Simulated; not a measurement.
# NbS2Cr, B3LYP5: a self-consistent calculation at fixed positions

Program: an electronic-structure code (development build), plane waves with its own PAW datasets. The cell is a known structure type with other elements put in, at an estimated volume. It was generated, and needn't be a real material.

## Input

Lengths are in Å, energies in eV and positions fractional. Keys for the starting density, mixing and convergence are left out.

```yaml
crystal:
  lattice:
    - [3.304501, 0.0, 0.0]
    - [-1.65225, 2.861783, 0.0]
    - [-1.65225, 0.953925, 6.824448]
  atoms:
    - { symbol: Nb, position: [0.1667, 0.8333, 0.5001], spin: 1.0 }
    - { symbol: S, position: [0.39, 0.61, 0.17] }
    - { symbol: Cr, position: [0.0, 0.0, 0.0], spin: 3.0 }
    - { symbol: S, position: [0.61, 0.39, 0.83] }
kpoints:
  mp_grid: { grid: [4, 4, 2], shift: [0, 0, 0] }
magnetization:
  spin_polarized: true
scf:
  occupations: { method: fermi_dirac }
hamiltonian:
  pseudopotentials: { kind: paw }
  xc: b3lyp5
basis:
  ecutwfc: 420
```

## Result

The hybrid ran on the mesh above. Its free energy and density were then corrected to a 6×6×3 mesh, by adding the change that a BLYP run showed between the two meshes.

- Free energy: -9750.0425 eV per cell, -2437.5106 eV per atom (its zero depends on the PAW datasets)
- Valence electrons: 39
- Spin: collinear
- Total spin moment of the cell: about 3.4 μB

Electrons near each atom are the smooth valence density's integral over a sphere (radii in Å: Nb 1.40, S 1.32, Cr 1.40). The spheres may overlap, only waves up to 11 Å⁻¹ are summed, and the values aren't ionic charges. The spin moments are the program's own, from other spheres that don't overlap.

| Atom | Electrons | Spin moment, μB |
|---|---|---|
| Nb 1 | 10.98 | 0.33 |
| S 2 | 5.75 | -0.01 |
| Cr 3 | 14.29 | 2.51 |
| S 4 | 5.76 | 0.01 |

Long-wave Fourier components of the smooth valence density, as its integral over the cell times exp(-iG·r), in electrons:

| h k l | d, Å | Re | Im |
|---|---|---|---|
| 0 0 1 | 6.824 | 6.46 | -0.01 |
| 0 0 2 | 3.412 | 14.6 | 0.02 |
| 1 0 0 | 2.834 | 8.50 | -5.35 |
| 0 1 0 | 2.834 | 8.50 | 5.35 |
| 1 -1 -1 | 2.834 | 8.50 | 5.35 |
| 1 0 -1 | 2.756 | 6.71 | 5.18 |
| 0 1 1 | 2.756 | 6.72 | -5.18 |
| 1 -1 0 | 2.756 | 6.71 | -5.19 |
| 1 0 1 | 2.498 | 2.15 | 4.56 |
| 1 -1 -2 | 2.498 | 2.15 | -4.55 |
| 0 1 -1 | 2.498 | 2.15 | -4.55 |
| 0 1 2 | 2.346 | 13.2 | 4.17 |
| 1 0 -2 | 2.346 | 13.2 | -4.18 |
| 1 -1 1 | 2.346 | 13.2 | 4.18 |

This state isn't known to be the ground state. A hybrid can settle in a wrong state on a partly filled d or f shell, so these values are doubtful.
